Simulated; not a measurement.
# Si2Na2As4K4, a composed functional: a self-consistent calculation at fixed positions

Program: an electronic-structure code (development build), plane waves with its own PAW datasets. The cell is a known structure type with other elements put in, at an estimated volume. It was generated, and needn't be a real material.

## Input

Lengths are in Å, energies in eV and positions fractional. Keys for the starting density, mixing and convergence are left out.

```yaml
crystal:
  lattice:
    - [0.0, 0.0, 6.518616]
    - [6.676782, 0.0, 0.0]
    - [3.338391, 7.342517, -3.259308]
  atoms:
    - { symbol: Si, position: [0.75, 0.5, 0.0] }
    - { symbol: Si, position: [0.25, 0.5, 0.0] }
    - { symbol: Na, position: [0.25, 0.0, 0.0] }
    - { symbol: Na, position: [0.75, 0.0, 0.0] }
    - { symbol: As, position: [0.59463, 0.60684, 0.18926] }
    - { symbol: As, position: [0.40537, 0.39316, 0.81074] }
    - { symbol: As, position: [0.90537, 0.7961, 0.81074] }
    - { symbol: As, position: [0.09463, 0.2039, 0.18926] }
    - { symbol: K, position: [0.82584, 0.41583, 0.65168] }
    - { symbol: K, position: [0.17416, 0.58417, 0.34832] }
    - { symbol: K, position: [0.67416, 0.06751, 0.34832] }
    - { symbol: K, position: [0.32584, 0.93249, 0.65168] }
kpoints:
  mp_grid: { grid: [3, 3, 3], shift: [0.0, 0.0, 0.0] }
magnetization:
  spin_polarized: false
scf:
  occupations: { method: fermi_dirac, width: 0.0246 }
  lower_state_search: "off"
hamiltonian:
  pseudopotentials: { kind: paw }
  xc: { exchange: slater, correlation: lda }
basis:
  ecutwfc: 420
```

## Result

- Free energy: -29234.6599 eV per cell, -2436.2217 eV per atom (its zero depends on the PAW datasets)
- Energy extrapolated to zero smearing: -29234.6525 eV per cell
- Valence electrons: 122
- k-points at the start of the run: 8
- Spin: not polarised

Electrons near each atom are the smooth valence density's integral over a sphere (radii in Å: Si 1.40, Na 1.40, As 1.40, K 1.40). The spheres may overlap, only waves up to 11 Å⁻¹ are summed, and the values aren't ionic charges.

| Atom | Electrons |
|---|---|
| Si 1 | 3.22 |
| Si 2 | 3.22 |
| Na 3 | 8.38 |
| Na 4 | 8.38 |
| As 5 | 14.09 |
| As 6 | 14.09 |
| As 7 | 14.09 |
| As 8 | 14.09 |
| K 9 | 7.85 |
| K 10 | 7.85 |
| K 11 | 7.85 |
| K 12 | 7.85 |

Long-wave Fourier components of the smooth valence density, as its integral over the cell times exp(-iG·r), in electrons:

| h k l | d, Å | Re | Im |
|---|---|---|---|
| 0 0 1 | 7.343 | 25.8 | 0.00 |
| 0 1 0 | 6.078 | -2.30 | 0.00 |
| 0 1 1 | 6.078 | -2.30 | 0.00 |
| 0 1 2 | 3.948 | 12.9 | 0.00 |
| 0 1 -1 | 3.948 | 12.9 | 0.00 |
| 1 1 1 | 3.937 | -21.8 | 0.00 |
| 1 1 -1 | 3.937 | 21.8 | 0.00 |
| 1 -1 0 | 3.937 | 21.8 | 0.00 |
| 1 -1 -2 | 3.937 | -21.8 | 0.00 |
| 0 0 2 | 3.671 | -23.2 | 0.00 |
| 0 2 1 | 3.338 | -40.8 | 0.00 |
| 2 0 -1 | 3.259 | 48.0 | 0.00 |
| 0 2 0 | 3.039 | 14.8 | 0.00 |
| 0 2 2 | 3.039 | 14.8 | 0.00 |

This state isn't known to be the ground state.
